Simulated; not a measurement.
# O3TiLa, PBE with spin-orbit coupling: a self-consistent calculation at fixed positions

Program: an electronic-structure code (development build), plane waves with its own PAW datasets. The cell is strained, with displaced atoms. It was generated, and needn't be a real material.

## Input

Lengths are in Å, energies in eV and positions fractional. Keys for the starting density, mixing and convergence are left out.

```yaml
crystal:
  lattice:
    - [3.948864, -0.000279, -0.010395]
    - [-0.000279, 3.931666, 0.005431]
    - [-0.010395, 0.005431, 3.911033]
  atoms:
    - { symbol: O, position: [0.497084, 0.493168, 0.020662] }
    - { symbol: O, position: [0.028718, 0.551474, 0.475083] }
    - { symbol: O, position: [0.495177, 0.010463, 0.491682] }
    - { symbol: Ti, position: [0.488995, 0.482982, 0.513086], spin: 1, spin_axis: [1.0, -7.0e-05, -0.00263] }
    - { symbol: La, position: [0.979528, 0.990964, 0.004363] }
kpoints:
  mp_grid: { grid: [5, 5, 5], shift: [0.5, 0.0, 0.5] }
magnetization:
  noncollinear: true
  spin_orbit: true
scf:
  occupations: { method: cold, width: 0.0427 }
hamiltonian:
  pseudopotentials: { kind: paw_fr }
  xc: pbe
basis:
  ecutwfc: 420
```

## Result

- Free energy: -10465.4096 eV per cell, -2093.0819 eV per atom (its zero depends on the PAW datasets)
- Energy extrapolated to zero smearing: -10465.4091 eV per cell
- Valence electrons: 41
- k-points at the start of the run: 125
- Spin: spinor wavefunctions
- Total spin moment of the cell: about (0.0, 0.0, 0.0) μB

Electrons near each atom are the smooth valence density's integral over a sphere (radii in Å: O 0.95, Ti 1.40, La 1.40). The spheres may overlap, only waves up to 11 Å⁻¹ are summed, and the values aren't ionic charges. The spin moments are the program's own, under a smooth weight round each atom that overlaps its neighbours', so an atom can show some of a neighbour's spin and they needn't add up to the total.

| Atom | Electrons | Spin moment (x, y, z), μB |
|---|---|---|
| O 1 | 5.74 | 0.00, 0.00, 0.00 |
| O 2 | 5.75 | 0.00, 0.00, 0.00 |
| O 3 | 5.75 | 0.00, 0.00, 0.00 |
| Ti 4 | 12.30 | 0.01, 0.00, 0.00 |
| La 5 | 8.17 | 0.01, 0.00, 0.00 |

Long-wave Fourier components of the smooth valence density, as the integral over the cell of the density times exp(-iG·r), in electrons:

| h k l | d, Å | Re | Im |
|---|---|---|---|
| 1 0 0 | 3.949 | -8.13 | -1.02 |
| 0 1 0 | 3.932 | -7.70 | 0.49 |
| 0 0 1 | 3.911 | -7.93 | -1.19 |
| 1 -1 0 | 2.786 | 6.15 | -1.15 |
| 1 0 -1 | 2.786 | 6.26 | 2.30 |
| 1 1 0 | 2.786 | 6.46 | 4.39 |
| 0 1 1 | 2.777 | 6.00 | 0.00 |
| 1 0 1 | 2.771 | 6.03 | 1.21 |
| 0 1 -1 | 2.769 | 5.52 | -0.63 |
| 1 -1 -1 | 2.275 | 7.30 | 0.45 |
| 1 1 -1 | 2.271 | 6.61 | -2.83 |
| 1 1 1 | 2.267 | 7.05 | -1.61 |
| 1 -1 1 | 2.263 | 7.05 | 1.81 |
| 2 0 0 | 1.974 | 14.8 | 0.22 |

This state isn't known to be the ground state.
